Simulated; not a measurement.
# Si8Tb4, PBE: a self-consistent calculation at fixed positions

Program: an electronic-structure code (development build), plane waves with its own PAW datasets. The cell is strained, with displaced atoms. It was generated, and needn't be a real material.

## Input

Lengths are in Å, energies in eV and positions fractional. Keys for the starting density, mixing and convergence are left out.

```yaml
crystal:
  lattice:
    - [2.077322, 3.543467, -4.441289]
    - [-3.725234, 6.997816, 0.127607]
    - [3.592662, 0.00286, 4.182861]
  atoms:
    - { symbol: Si, position: [0.420865, 0.150317, 0.935429] }
    - { symbol: Si, position: [0.403683, 0.612604, 0.856125] }
    - { symbol: Si, position: [0.920234, 0.370354, 0.382598] }
    - { symbol: Si, position: [0.923363, 0.873769, 0.374833] }
    - { symbol: Si, position: [0.03704, 0.126185, 0.54507] }
    - { symbol: Si, position: [0.097446, 0.604584, 0.567385] }
    - { symbol: Si, position: [0.588233, 0.386293, 0.079123] }
    - { symbol: Si, position: [0.59274, 0.872297, 0.084399] }
    - { symbol: Tb, position: [0.994533, 0.956604, 0.991515] }
    - { symbol: Tb, position: [0.008545, 0.477009, 0.041362] }
    - { symbol: Tb, position: [0.511979, 0.273341, 0.519304] }
    - { symbol: Tb, position: [0.528452, 0.769167, 0.492753] }
kpoints:
  mp_grid: { grid: [4, 3, 4], shift: [0.0, 0.0, 0.0] }
magnetization:
  spin_polarized: false
scf:
  occupations: { method: fermi_dirac }
  lower_state_search: "off"
hamiltonian:
  pseudopotentials: { kind: paw }
  xc: pbe
basis:
  ecutwfc: 420
```

## Result

- Free energy: -44844.8841 eV per cell, -3737.0737 eV per atom (its zero depends on the PAW datasets)
- Energy extrapolated to zero smearing: -44843.3901 eV per cell
- Valence electrons: 108
- k-points at the start of the run: 26
- Spin: not polarised

Electrons near each atom are the smooth valence density's integral over a sphere (radii in Å: Si 1.40, Tb 1.40). The spheres may overlap, only waves up to 11 Å⁻¹ are summed, and the values aren't ionic charges.

| Atom | Electrons |
|---|---|
| Si 1 | 3.54 |
| Si 2 | 3.90 |
| Si 3 | 4.01 |
| Si 4 | 3.96 |
| Si 5 | 3.70 |
| Si 6 | 3.96 |
| Si 7 | 3.91 |
| Si 8 | 3.75 |
| Tb 9 | 16.99 |
| Tb 10 | 17.05 |
| Tb 11 | 16.99 |
| Tb 12 | 16.92 |

Long-wave Fourier components of the smooth valence density, as its integral over the cell times exp(-iG·r), in electrons:

| h k l | d, Å | Re | Im |
|---|---|---|---|
| 0 1 0 | 7.292 | -1.93 | 1.51 |
| 1 0 0 | 5.488 | 0.76 | 4.25 |
| 1 1 0 | 5.105 | -0.86 | 4.64 |
| 0 0 1 | 5.092 | -0.52 | -3.38 |
| 0 1 -1 | 4.638 | -0.65 | -1.48 |
| 1 1 -1 | 4.586 | 3.58 | -2.63 |
| 1 0 -1 | 4.332 | 40.3 | 2.41 |
| 1 -1 0 | 3.902 | 1.87 | 0.46 |
| 0 1 1 | 3.827 | 1.79 | 4.26 |
| 0 2 0 | 3.646 | -1.30 | 18.0 |
| 1 2 -1 | 3.548 | -2.32 | 22.1 |
| 1 2 0 | 3.510 | 41.6 | 0.01 |
| 1 0 1 | 3.328 | 44.0 | -7.82 |
| 0 2 -1 | 3.296 | 39.4 | 7.62 |

This state isn't known to be the ground state.
